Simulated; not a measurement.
# Ru2Te2, PBE: a self-consistent calculation at fixed positions

Program: an electronic-structure code (development build), plane waves with its own PAW datasets. The cell is a known structure type with other elements put in, then strained and with its atoms displaced. It was generated, and needn't be a real material.

## Input

Lengths are in Å, energies in eV and positions fractional. Keys for the starting density, mixing and convergence are left out.

```yaml
crystal:
  lattice:
    - [3.884702, 0.006964, 0.029582]
    - [-1.93632, 3.357759, -0.047125]
    - [0.046153, -0.058249, 6.128184]
  atoms:
    - { symbol: Ru, position: [0.008893, 0.978539, 0.017642] }
    - { symbol: Ru, position: [0.966229, 0.963259, 0.517345] }
    - { symbol: Te, position: [0.345749, 0.689234, 0.262981] }
    - { symbol: Te, position: [0.657046, 0.338983, 0.766046] }
kpoints:
  mp_grid: { grid: [5, 5, 3], shift: [0.0, 0.0, 0.0] }
magnetization:
  spin_polarized: false
scf:
  occupations: { method: fermi_dirac }
  lower_state_search: "off"
hamiltonian:
  pseudopotentials: { kind: paw }
  xc: pbe
basis:
  ecutwfc: 420
```

## Result

- Free energy: -25716.6984 eV per cell, -6429.1746 eV per atom (its zero depends on the PAW datasets)
- Energy extrapolated to zero smearing: -25716.6418 eV per cell
- Valence electrons: 64
- k-points at the start of the run: 38
- Spin: not polarised

Electrons near each atom are the smooth valence density's integral over a sphere (radii in Å: Ru 1.40, Te 1.40). The spheres may overlap, only waves up to 11 Å⁻¹ are summed, and the values aren't ionic charges.

| Atom | Electrons |
|---|---|
| Ru 1 | 15.25 |
| Ru 2 | 15.23 |
| Te 3 | 14.26 |
| Te 4 | 14.25 |

Long-wave Fourier components of the smooth valence density, as its integral over the cell times exp(-iG·r), in electrons:

| h k l | d, Å | Re | Im |
|---|---|---|---|
| 0 0 1 | 6.127 | 0.26 | -0.05 |
| 1 0 0 | 3.369 | 9.60 | 1.77 |
| 0 1 0 | 3.361 | 11.6 | 4.74 |
| 1 -1 0 | 3.358 | 11.1 | -3.04 |
| 0 0 2 | 3.063 | 0.71 | -0.90 |
| 1 -1 1 | 2.973 | 15.7 | -1.83 |
| 0 1 -1 | 2.971 | -16.3 | -0.91 |
| 1 0 1 | 2.956 | -15.4 | -1.08 |
| 1 0 -1 | 2.947 | 15.6 | -1.28 |
| 0 1 1 | 2.923 | 16.0 | -3.83 |
| 1 -1 -1 | 2.917 | -15.7 | -4.35 |
| 1 -1 2 | 2.289 | 20.6 | -5.28 |
| 0 1 -2 | 2.286 | 19.2 | 6.18 |
| 1 0 2 | 2.271 | 21.3 | -3.43 |

This state isn't known to be the ground state.
